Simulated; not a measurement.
# InSiCa3, PBE: a self-consistent calculation at fixed positions

Program: an electronic-structure code (development build), plane waves with its own PAW datasets. The cell is a known structure type with other elements put in, at an estimated volume. It was generated, and needn't be a real material.

## Input

Lengths are in Å, energies in eV and positions fractional. Keys for the starting density, mixing and convergence are left out.

```yaml
crystal:
  lattice:
    - [3.391298, 5.873899, 0.0]
    - [-3.391298, 5.873899, 0.0]
    - [0.0, 0.0, 6.839429]
  atoms:
    - { symbol: In, position: [0.3333, 0.3334, 0.4999] }
    - { symbol: Si, position: [0.0, 0.0, 0.3382] }
    - { symbol: Ca, position: [0.0, 0.6601, 0.23403] }
    - { symbol: Ca, position: [0.3399, 0.0, 0.23403] }
    - { symbol: Ca, position: [0.6601, 0.3399, 0.23403] }
kpoints:
  mp_grid: { grid: [3, 3, 3], shift: [0.0, 0.0, 0.0] }
magnetization:
  spin_polarized: false
scf:
  occupations: { method: fermi_dirac }
  lower_state_search: "off"
hamiltonian:
  pseudopotentials: { kind: paw }
  xc: pbe
basis:
  ecutwfc: 420
```

## Result

- Free energy: -11679.4030 eV per cell, -2335.8806 eV per atom (its zero depends on the PAW datasets)
- Energy extrapolated to zero smearing: -11679.3105 eV per cell
- Valence electrons: 47
- k-points at the start of the run: 14
- Spin: not polarised

Electrons near each atom are the smooth valence density's integral over a sphere (radii in Å: In 1.40, Si 1.40, Ca 1.40). The spheres may overlap, only waves up to 11 Å⁻¹ are summed, and the values aren't ionic charges.

| Atom | Electrons |
|---|---|
| In 1 | 11.44 |
| Si 2 | 3.41 |
| Ca 3 | 8.58 |
| Ca 4 | 8.58 |
| Ca 5 | 8.58 |

Long-wave Fourier components of the smooth valence density, as its integral over the cell times exp(-iG·r), in electrons:

| h k l | d, Å | Re | Im |
|---|---|---|---|
| 0 0 1 | 6.839 | -10.9 | -28.4 |
| 0 1 0 | 5.874 | -2.87 | -9.63 |
| 1 0 0 | 5.874 | -2.86 | -9.63 |
| 1 1 0 | 5.874 | -2.86 | 9.63 |
| 0 1 1 | 4.456 | 3.53 | 6.97 |
| 0 1 -1 | 4.456 | 3.74 | 10.1 |
| 1 0 1 | 4.456 | 3.52 | 6.97 |
| 1 0 -1 | 4.456 | 3.73 | 10.1 |
| 1 1 1 | 4.456 | 3.73 | -10.1 |
| 1 1 -1 | 4.456 | 3.52 | -6.97 |
| 0 0 2 | 3.420 | -11.2 | -2.30 |
| 1 -1 0 | 3.391 | 0.77 | -15.6 |
| 1 2 0 | 3.391 | 0.77 | -15.6 |
| 2 1 0 | 3.391 | 0.77 | 15.6 |

This state isn't known to be the ground state.
